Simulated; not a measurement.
# WBr6Sb2, PBE: a self-consistent calculation at fixed positions

Program: an electronic-structure code (development build), plane waves with its own PAW datasets. The cell is a known structure type with other elements put in, then strained and with its atoms displaced. It was generated, and needn't be a real material.

## Input

Lengths are in Å, energies in eV and positions fractional. Keys for the starting density, mixing and convergence are left out.

```yaml
crystal:
  lattice:
    - [0.060212, 5.033201, 4.955237]
    - [4.931011, 0.013057, 5.002392]
    - [4.98466, 5.134005, -0.040592]
  atoms:
    - { symbol: W, position: [0.001144, 0.962386, 0.025773] }
    - { symbol: Br, position: [0.757175, 0.229764, 0.223534] }
    - { symbol: Br, position: [0.260202, 0.749365, 0.261569] }
    - { symbol: Br, position: [0.21841, 0.73488, 0.794298] }
    - { symbol: Br, position: [0.762095, 0.2183, 0.756777] }
    - { symbol: Br, position: [0.2212, 0.232801, 0.803788] }
    - { symbol: Br, position: [0.792808, 0.741924, 0.202113] }
    - { symbol: Sb, position: [0.244139, 0.242443, 0.284512] }
    - { symbol: Sb, position: [0.749152, 0.745898, 0.752122] }
kpoints:
  mp_grid: { grid: [3, 3, 3], shift: [0.0, 0.0, 0.0] }
magnetization:
  spin_polarized: false
scf:
  occupations: { method: fermi_dirac }
  lower_state_search: "off"
hamiltonian:
  pseudopotentials: { kind: paw }
  xc: pbe
basis:
  ecutwfc: 420
```

## Result

- Free energy: -40050.6113 eV per cell, -4450.0679 eV per atom (its zero depends on the PAW datasets)
- Energy extrapolated to zero smearing: -40050.4532 eV per cell
- Valence electrons: 86
- k-points at the start of the run: 14
- Spin: not polarised

Electrons near each atom are the smooth valence density's integral over a sphere (radii in Å: W 1.40, Br 1.40, Sb 1.40). The spheres may overlap, only waves up to 11 Å⁻¹ are summed, and the values aren't ionic charges.

| Atom | Electrons |
|---|---|
| W 1 | 13.07 |
| Br 2 | 6.23 |
| Br 3 | 6.06 |
| Br 4 | 6.28 |
| Br 5 | 6.06 |
| Br 6 | 6.13 |
| Br 7 | 6.41 |
| Sb 8 | 12.73 |
| Sb 9 | 12.73 |

Long-wave Fourier components of the smooth valence density, as its integral over the cell times exp(-iG·r), in electrons:

| h k l | d, Å | Re | Im |
|---|---|---|---|
| 0 0 1 | 5.848 | 14.5 | -1.69 |
| 1 1 1 | 5.787 | 12.7 | 0.82 |
| 0 1 0 | 5.765 | 13.0 | 2.79 |
| 1 0 0 | 5.694 | 15.6 | -0.12 |
| 1 0 1 | 5.075 | -2.94 | 1.28 |
| 1 1 0 | 4.998 | -3.17 | 2.93 |
| 0 1 1 | 4.927 | -3.08 | 3.11 |
| 0 1 -1 | 3.593 | 20.5 | 5.74 |
| 1 1 2 | 3.576 | 20.4 | -4.14 |
| 2 1 1 | 3.531 | 20.9 | 2.21 |
| 1 2 1 | 3.512 | 20.6 | 0.30 |
| 1 0 -1 | 3.506 | 22.1 | 3.16 |
| 1 -1 0 | 3.496 | 20.7 | -1.75 |
| 1 0 2 | 3.082 | 14.8 | -3.42 |

This state isn't known to be the ground state.
